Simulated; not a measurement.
# Ag2Ca2, PBE: a self-consistent calculation at fixed positions

Program: an electronic-structure code (development build), plane waves with its own PAW datasets. The cell matches entry 2310023 of the Crystallography Open Database, at 0.995 times its volume per atom.

## Input

Lengths are in Å, energies in eV and positions fractional. Keys for the starting density, mixing and convergence are left out.

```yaml
crystal:
  lattice:
    - [4.072503, 0.0, 0.0]
    - [2.036251, -5.729453, 0.0]
    - [0.0, 0.0, -4.641456]
  atoms:
    - { symbol: Ag, position: [0.425, 0.15, 0.0] }
    - { symbol: Ag, position: [0.575, 0.85, 0.5] }
    - { symbol: Ca, position: [0.165, 0.67, 0.0] }
    - { symbol: Ca, position: [0.835, 0.33, 0.5] }
kpoints:
  mp_grid: { grid: [5, 3, 4], shift: [0.0, 0.0, 0.0] }
magnetization:
  spin_polarized: false
scf:
  occupations: { method: fermi_dirac }
  lower_state_search: "off"
hamiltonian:
  pseudopotentials: { kind: paw }
  xc: pbe
basis:
  ecutwfc: 420
```

## Result

- Free energy: -18815.9476 eV per cell, -4703.9869 eV per atom (its zero depends on the PAW datasets)
- Energy extrapolated to zero smearing: -18815.9111 eV per cell
- Valence electrons: 58
- k-points at the start of the run: 24
- Spin: not polarised

Electrons near each atom are the smooth valence density's integral over a sphere (radii in Å: Ag 1.40, Ca 1.40). The spheres may overlap, only waves up to 11 Å⁻¹ are summed, and the values aren't ionic charges.

| Atom | Electrons |
|---|---|
| Ag 1 | 18.05 |
| Ag 2 | 18.05 |
| Ca 3 | 8.39 |
| Ca 4 | 8.39 |

Long-wave Fourier components of the smooth valence density, as its integral over the cell times exp(-iG·r), in electrons:

| h k l | d, Å | Re | Im |
|---|---|---|---|
| 0 1 0 | 5.729 | 12.0 | 0.00 |
| 1 1 0 | 3.837 | -19.4 | 0.00 |
| 1 0 0 | 3.837 | -19.4 | 0.00 |
| 0 1 1 | 3.607 | 0.00 | -11.8 |
| 0 1 -1 | 3.607 | 0.00 | -11.8 |
| 1 1 1 | 2.958 | 0.00 | 20.8 |
| 1 1 -1 | 2.958 | 0.00 | 20.8 |
| 1 0 1 | 2.958 | 0.00 | -20.8 |
| 1 0 -1 | 2.958 | 0.00 | -20.8 |
| 0 2 0 | 2.865 | -13.5 | 0.00 |
| 1 2 0 | 2.786 | -14.1 | 0.00 |
| 1 -1 0 | 2.786 | -14.1 | 0.00 |
| 0 2 1 | 2.438 | 0.00 | -27.7 |
| 0 2 -1 | 2.438 | 0.00 | -27.7 |

This state isn't known to be the ground state.
